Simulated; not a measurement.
# AuS5Rh, PBE: a self-consistent calculation at fixed positions

Program: an electronic-structure code (development build), plane waves with its own PAW datasets. The cell is a slab in vacuum. It was generated, and needn't be a real material.

## Input

Lengths are in Å, energies in eV and positions fractional. Keys for the starting density, mixing and convergence are left out.

```yaml
crystal:
  lattice:
    - [5.949071, 0.0, 0.0]
    - [-1.338447, 4.219338, 0.0]
    - [0.0, 0.0, 22.74786062]
  atoms:
    - { symbol: Au, position: [0.943287, 0.801818, 0.62633849] }
    - { symbol: S, position: [0.26063, 0.789888, 0.37366151] }
    - { symbol: S, position: [0.681004, 0.972192, 0.58138994] }
    - { symbol: S, position: [0.482552, 0.389428, 0.48110085] }
    - { symbol: S, position: [0.117948, 0.737091, 0.53142987] }
    - { symbol: S, position: [0.880483, 0.064236, 0.43038221] }
    - { symbol: Rh, position: [0.472592, 0.897622, 0.47673161] }
kpoints:
  mp_grid: { grid: [3, 4, 1], shift: [0.0, 0.0, 0.0] }
magnetization:
  spin_polarized: false
scf:
  occupations: { method: gaussian, width: 0.0675 }
  lower_state_search: "off"
hamiltonian:
  pseudopotentials: { kind: paw }
  xc: pbe
efield:
  axis: 3
  dipole_correction: true
  amplitude: 0.041
basis:
  ecutwfc: 420
```

## Result

- Free energy: -24055.6724 eV per cell, -3436.5246 eV per atom (its zero depends on the PAW datasets)
- Energy extrapolated to zero smearing: -24055.6546 eV per cell
- Valence electrons: 66
- k-points at the start of the run: 7
- Spin: not polarised

Electrons near each atom are the smooth valence density's integral over a sphere (radii in Å: Au 1.40, S 1.32, Rh 1.40). The spheres may overlap, only waves up to 11 Å⁻¹ are summed, and the values aren't ionic charges.

| Atom | Electrons |
|---|---|
| Au 1 | 17.81 |
| S 2 | 4.80 |
| S 3 | 5.23 |
| S 4 | 5.34 |
| S 5 | 5.07 |
| S 6 | 4.81 |
| Rh 7 | 16.36 |

Long-wave Fourier components of the smooth valence density, as its integral over the cell times exp(-iG·r), in electrons:

| h k l | d, Å | Re | Im |
|---|---|---|---|
| 0 0 1 | 22.748 | -56.2 | 7.54 |
| 0 0 2 | 11.374 | 32.6 | -9.24 |
| 0 0 3 | 7.583 | -8.48 | 3.16 |
| 0 0 4 | 5.687 | -4.41 | 7.58 |
| 1 0 0 | 5.671 | 0.77 | 2.36 |
| 1 0 1 | 5.502 | -4.33 | 10.6 |
| 1 0 -1 | 5.502 | 11.5 | -13.1 |
| 1 0 2 | 5.075 | -2.84 | -18.7 |
| 1 0 -2 | 5.075 | -24.4 | 15.6 |
| 0 0 5 | 4.550 | 3.20 | -17.0 |
| 1 0 3 | 4.541 | 15.4 | 19.0 |
| 1 0 -3 | 4.541 | 29.7 | -9.21 |
| 0 1 0 | 4.219 | 20.2 | 25.8 |
| 0 1 1 | 4.149 | -25.4 | -18.6 |

This state isn't known to be the ground state.
